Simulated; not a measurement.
# Cl6I2P, a composed functional: a self-consistent calculation at fixed positions

Program: an electronic-structure code (development build), plane waves with its own PAW datasets. The cell is a crystal's, with a point defect. It was generated, and needn't be a real material.

## Input

Lengths are in Å, energies in eV and positions fractional. Keys for the starting density, mixing and convergence are left out.

```yaml
crystal:
  lattice:
    - [3.54516, 4.710744, -0.043794]
    - [3.488701, -4.669665, -0.119757]
    - [0.203832, -0.068881, -8.449227]
  atoms:
    - { symbol: Cl, position: [0.13953, 0.852805, 0.040026] }
    - { symbol: Cl, position: [0.882749, 0.065705, 0.559169] }
    - { symbol: Cl, position: [0.590168, 0.471855, 0.789601] }
    - { symbol: Cl, position: [0.439363, 0.551788, 0.291393] }
    - { symbol: Cl, position: [0.221791, 0.762555, 0.69529] }
    - { symbol: Cl, position: [0.731676, 0.215158, 0.195236] }
    - { symbol: I, position: [0.338195, 0.683558, 0.920971] }
    - { symbol: I, position: [0.668221, 0.359851, 0.406621] }
    - { symbol: P, position: [0.872046, 0.13519, 0.875167] }
kpoints:
  mp_grid: { grid: [3, 3, 2], shift: [0.0, 0.5, 0.0] }
magnetization:
  spin_polarized: false
scf:
  occupations: { method: fermi_dirac }
  lower_state_search: "off"
hamiltonian:
  pseudopotentials: { kind: paw }
  xc: { exchange: rpbe, correlation: lyp }
basis:
  ecutwfc: 420
```

## Result

- Free energy: -22295.4534 eV per cell, -2477.2726 eV per atom (its zero depends on the PAW datasets)
- Energy extrapolated to zero smearing: -22295.3436 eV per cell
- Valence electrons: 81
- k-points at the start of the run: 10
- Spin: not polarised

Electrons near each atom are the smooth valence density's integral over a sphere (radii in Å: Cl 1.28, I 1.40, P 1.39). The spheres may overlap, only waves up to 11 Å⁻¹ are summed, and the values aren't ionic charges.

| Atom | Electrons |
|---|---|
| Cl 1 | 6.56 |
| Cl 2 | 6.13 |
| Cl 3 | 6.23 |
| Cl 4 | 6.35 |
| Cl 5 | 6.40 |
| Cl 6 | 6.46 |
| I 7 | 15.65 |
| I 8 | 15.40 |
| P 9 | 3.84 |

Long-wave Fourier components of the smooth valence density, as its integral over the cell times exp(-iG·r), in electrons:

| h k l | d, Å | Re | Im |
|---|---|---|---|
| 0 0 1 | 8.441 | 3.89 | 2.79 |
| 1 0 0 | 5.658 | -13.8 | 3.49 |
| 0 1 0 | 5.591 | -13.0 | 2.35 |
| 0 1 1 | 4.767 | -12.6 | 23.0 |
| 1 0 1 | 4.762 | 13.0 | -16.1 |
| 1 -1 0 | 4.689 | -13.7 | 0.60 |
| 1 0 -1 | 4.640 | -12.7 | -24.4 |
| 0 1 -1 | 4.562 | 17.3 | 15.4 |
| 0 0 2 | 4.221 | 3.53 | 17.9 |
| 1 -1 -1 | 4.129 | 2.49 | 10.8 |
| 1 -1 1 | 4.071 | -13.7 | 10.9 |
| 1 1 0 | 3.514 | 48.3 | -1.64 |
| 0 1 2 | 3.449 | 7.09 | -14.0 |
| 1 0 2 | 3.430 | 2.85 | -18.1 |

This state isn't known to be the ground state.
